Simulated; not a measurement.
# Rb2B2H8, a composed functional: a self-consistent calculation at fixed positions

Program: an electronic-structure code (development build), plane waves with its own PAW datasets. The cell is strained, with displaced atoms. It was generated, and needn't be a real material.

## Input

Lengths are in Å, energies in eV and positions fractional. Keys for the starting density, mixing and convergence are left out.

```yaml
crystal:
  lattice:
    - [-0.010694, 4.976776, -0.01158]
    - [5.019099, -0.010694, -0.019107]
    - [2.51912, 2.492082, -3.920496]
  atoms:
    - { symbol: Rb, position: [0.237172, 0.231331, 0.542718] }
    - { symbol: Rb, position: [0.769, 0.773305, 0.458185] }
    - { symbol: B, position: [0.497974, 0.00262, 0.00262] }
    - { symbol: B, position: [0.00122, 0.496776, 0.993788] }
    - { symbol: H, position: [0.456481, 0.208246, 0.845614] }
    - { symbol: H, position: [0.799466, 0.299913, 0.15257] }
    - { symbol: H, position: [0.696649, 0.958691, 0.844333] }
    - { symbol: H, position: [0.056025, 0.554573, 0.151229] }
    - { symbol: H, position: [0.545445, 0.038734, 0.158618] }
    - { symbol: H, position: [0.205382, 0.451258, 0.843526] }
    - { symbol: H, position: [0.29763, 0.798925, 0.152012] }
    - { symbol: H, position: [0.947123, 0.703557, 0.846226] }
kpoints:
  mp_grid: { grid: [4, 4, 5], shift: [0.0, 0.0, 0.0] }
magnetization:
  spin_polarized: false
scf:
  occupations: { method: methfessel_paxton, width: 0.1043 }
  lower_state_search: "off"
hamiltonian:
  pseudopotentials: { kind: paw }
  xc: { exchange: b88, correlation: lyp }
basis:
  ecutwfc: 420
```

## Result

- Free energy: -6998.5213 eV per cell, -583.2101 eV per atom (its zero depends on the PAW datasets)
- Energy extrapolated to zero smearing: -6998.5213 eV per cell
- Valence electrons: 32
- k-points at the start of the run: 42
- Spin: not polarised

Electrons near each atom are the smooth valence density's integral over a sphere (radii in Å: Rb 1.40, B 1.15, H 0.66). The spheres may overlap, only waves up to 11 Å⁻¹ are summed, and the values aren't ionic charges.

| Atom | Electrons |
|---|---|
| Rb 1 | 7.58 |
| Rb 2 | 7.59 |
| B 3 | 4.46 |
| B 4 | 4.34 |
| H 5 | 0.94 |
| H 6 | 0.97 |
| H 7 | 0.95 |
| H 8 | 0.88 |
| H 9 | 0.96 |
| H 10 | 0.95 |
| H 11 | 0.94 |
| H 12 | 0.92 |

Long-wave Fourier components of the smooth valence density, as its integral over the cell times exp(-iG·r), in electrons:

| h k l | d, Å | Re | Im |
|---|---|---|---|
| 0 1 1 | 4.237 | 1.64 | -0.25 |
| 0 1 0 | 4.208 | 1.55 | -0.06 |
| 1 0 1 | 4.206 | 1.83 | -0.01 |
| 1 0 0 | 4.188 | 1.08 | -0.09 |
| 0 0 1 | 3.905 | -2.64 | 0.09 |
| 1 -1 0 | 3.542 | 2.99 | -0.02 |
| 1 1 1 | 3.526 | 2.99 | -0.39 |
| 1 1 2 | 2.628 | -10.6 | -2.10 |
| 1 -1 -1 | 2.626 | -10.7 | -2.21 |
| 1 -1 1 | 2.621 | -10.6 | 2.27 |
| 1 1 0 | 2.606 | -10.6 | 2.47 |
| 0 2 1 | 2.510 | 8.78 | -0.16 |
| 2 0 1 | 2.488 | 8.60 | -0.22 |
| 0 1 2 | 2.318 | -2.05 | -0.09 |

This state isn't known to be the ground state.
